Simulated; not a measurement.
# YCl6LiRb2, a composed functional: a self-consistent calculation at fixed positions

Program: an electronic-structure code (development build), plane waves with its own PAW datasets. The cell is a known structure type with other elements put in, at an estimated volume. It was generated, and needn't be a real material.

## Input

Lengths are in Å, energies in eV and positions fractional. Keys for the starting density, mixing and convergence are left out.

```yaml
crystal:
  lattice:
    - [0.0, 5.185457, 5.185457]
    - [5.185457, 0.0, 5.185457]
    - [5.185457, 5.185457, 0.0]
  atoms:
    - { symbol: "Y", position: [0.0, 0.0, 0.0] }
    - { symbol: Cl, position: [0.74954, 0.25046, 0.25046] }
    - { symbol: Cl, position: [0.25046, 0.74954, 0.25046] }
    - { symbol: Cl, position: [0.25046, 0.74954, 0.74954] }
    - { symbol: Cl, position: [0.74954, 0.25046, 0.74954] }
    - { symbol: Cl, position: [0.25046, 0.25046, 0.74954] }
    - { symbol: Cl, position: [0.74954, 0.74954, 0.25046] }
    - { symbol: Li, position: [0.5, 0.5, 0.5] }
    - { symbol: Rb, position: [0.25, 0.25, 0.25] }
    - { symbol: Rb, position: [0.75, 0.75, 0.75] }
kpoints:
  mp_grid: { grid: [3, 3, 3], shift: [0.0, 0.0, 0.0] }
magnetization:
  spin_polarized: false
scf:
  occupations: { method: fermi_dirac }
  lower_state_search: "off"
hamiltonian:
  pseudopotentials: { kind: paw }
  xc:
    exchange: { pbe: { weight: 1.0, kappa: 1.202, mu: 0.1165 } }
    correlation: { pbe: { weight: 1.0, beta: 0.0643 } }
basis:
  ecutwfc: 420
```

## Result

- Free energy: -16768.2954 eV per cell, -1676.8295 eV per atom (its zero depends on the PAW datasets)
- Energy extrapolated to zero smearing: -16768.2954 eV per cell
- Valence electrons: 74
- k-points at the start of the run: 4
- Spin: not polarised

Electrons near each atom are the smooth valence density's integral over a sphere (radii in Å: Y 1.40, Cl 1.28, Li 1.40, Rb 1.40). The spheres may overlap, only waves up to 11 Å⁻¹ are summed, and the values aren't ionic charges.

| Atom | Electrons |
|---|---|
| Y 1 | 8.91 |
| Cl 2 | 6.24 |
| Cl 3 | 6.24 |
| Cl 4 | 6.24 |
| Cl 5 | 6.24 |
| Cl 6 | 6.24 |
| Cl 7 | 6.24 |
| Li 8 | 2.57 |
| Rb 9 | 7.43 |
| Rb 10 | 7.43 |

Long-wave Fourier components of the smooth valence density, as its integral over the cell times exp(-iG·r), in electrons:

| h k l | d, Å | Re | Im |
|---|---|---|---|
| 0 0 1 | 5.988 | 6.10 | 0.00 |
| 0 1 0 | 5.988 | 6.10 | 0.00 |
| 1 0 0 | 5.988 | 6.10 | 0.00 |
| 1 1 1 | 5.988 | 6.10 | 0.00 |
| 0 1 1 | 5.186 | 8.47 | 0.00 |
| 1 0 1 | 5.186 | 8.47 | 0.00 |
| 1 1 0 | 5.186 | 8.47 | 0.00 |
| 0 1 -1 | 3.667 | 9.66 | 0.00 |
| 1 0 -1 | 3.667 | 9.66 | 0.00 |
| 1 1 2 | 3.667 | 9.66 | 0.00 |
| 1 2 1 | 3.667 | 9.66 | 0.00 |
| 1 -1 0 | 3.667 | 9.66 | 0.00 |
| 2 1 1 | 3.667 | 9.66 | 0.00 |
| 0 1 2 | 3.127 | 3.64 | 0.00 |

This state isn't known to be the ground state.
